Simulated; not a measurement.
# La2I2, PBE: a self-consistent calculation at fixed positions

Program: an electronic-structure code (development build), plane waves with its own PAW datasets. The cell is a crystal's, with a point defect. It was generated, and needn't be a real material.

## Input

Lengths are in Å, energies in eV and positions fractional. Keys for the starting density, mixing and convergence are left out.

```yaml
crystal:
  lattice:
    - [3.974456, -0.000281, 0.014173]
    - [-1.987471, 3.446667, 0.00235]
    - [0.035031, 0.026932, 9.817028]
  atoms:
    - { symbol: La, position: [0.298309, 0.643297, 0.267739] }
    - { symbol: I, position: [0.685997, 0.32051, 0.760308] }
    - { symbol: La, position: [0.966971, 0.983773, 0.979436] }
    - { symbol: I, position: [0.046147, 0.042379, 0.494286] }
kpoints:
  mp_grid: { grid: [5, 5, 2], shift: [0.5, 0.0, 0.0] }
magnetization:
  spin_polarized: false
scf:
  occupations: { method: fermi_dirac }
  lower_state_search: "off"
hamiltonian:
  pseudopotentials: { kind: paw }
  xc: pbe
basis:
  ecutwfc: 420
```

## Result

- Free energy: -27528.9295 eV per cell, -6882.2324 eV per atom (its zero depends on the PAW datasets)
- Energy extrapolated to zero smearing: -27528.8629 eV per cell
- Valence electrons: 56
- k-points at the start of the run: 26
- Spin: not polarised

Electrons near each atom are the smooth valence density's integral over a sphere (radii in Å: La 1.40, I 1.40). The spheres may overlap, only waves up to 11 Å⁻¹ are summed, and the values aren't ionic charges.

| Atom | Electrons |
|---|---|
| La 1 | 8.26 |
| I 2 | 15.20 |
| La 3 | 8.26 |
| I 4 | 15.19 |

Long-wave Fourier components of the smooth valence density, as its integral over the cell times exp(-iG·r), in electrons:

| h k l | d, Å | Re | Im |
|---|---|---|---|
| 0 0 1 | 9.817 | -6.35 | 6.93 |
| 0 0 2 | 4.908 | 0.05 | 6.13 |
| 0 1 0 | 3.446 | 7.88 | -8.87 |
| 1 -1 0 | 3.443 | 5.91 | -4.17 |
| 1 0 0 | 3.443 | 9.73 | 3.53 |
| 0 0 3 | 3.272 | -7.29 | -5.87 |
| 1 0 1 | 3.258 | -20.6 | 2.55 |
| 0 1 1 | 3.257 | 7.10 | 0.55 |
| 1 -1 1 | 3.253 | 5.12 | -4.76 |
| 0 1 -1 | 3.246 | -19.0 | 3.85 |
| 1 -1 -1 | 3.246 | -18.2 | 4.19 |
| 1 0 -1 | 3.240 | 8.24 | 7.92 |
| 1 0 2 | 2.830 | 17.0 | -6.52 |
| 0 1 2 | 2.828 | 19.4 | 4.27 |

This state isn't known to be the ground state.
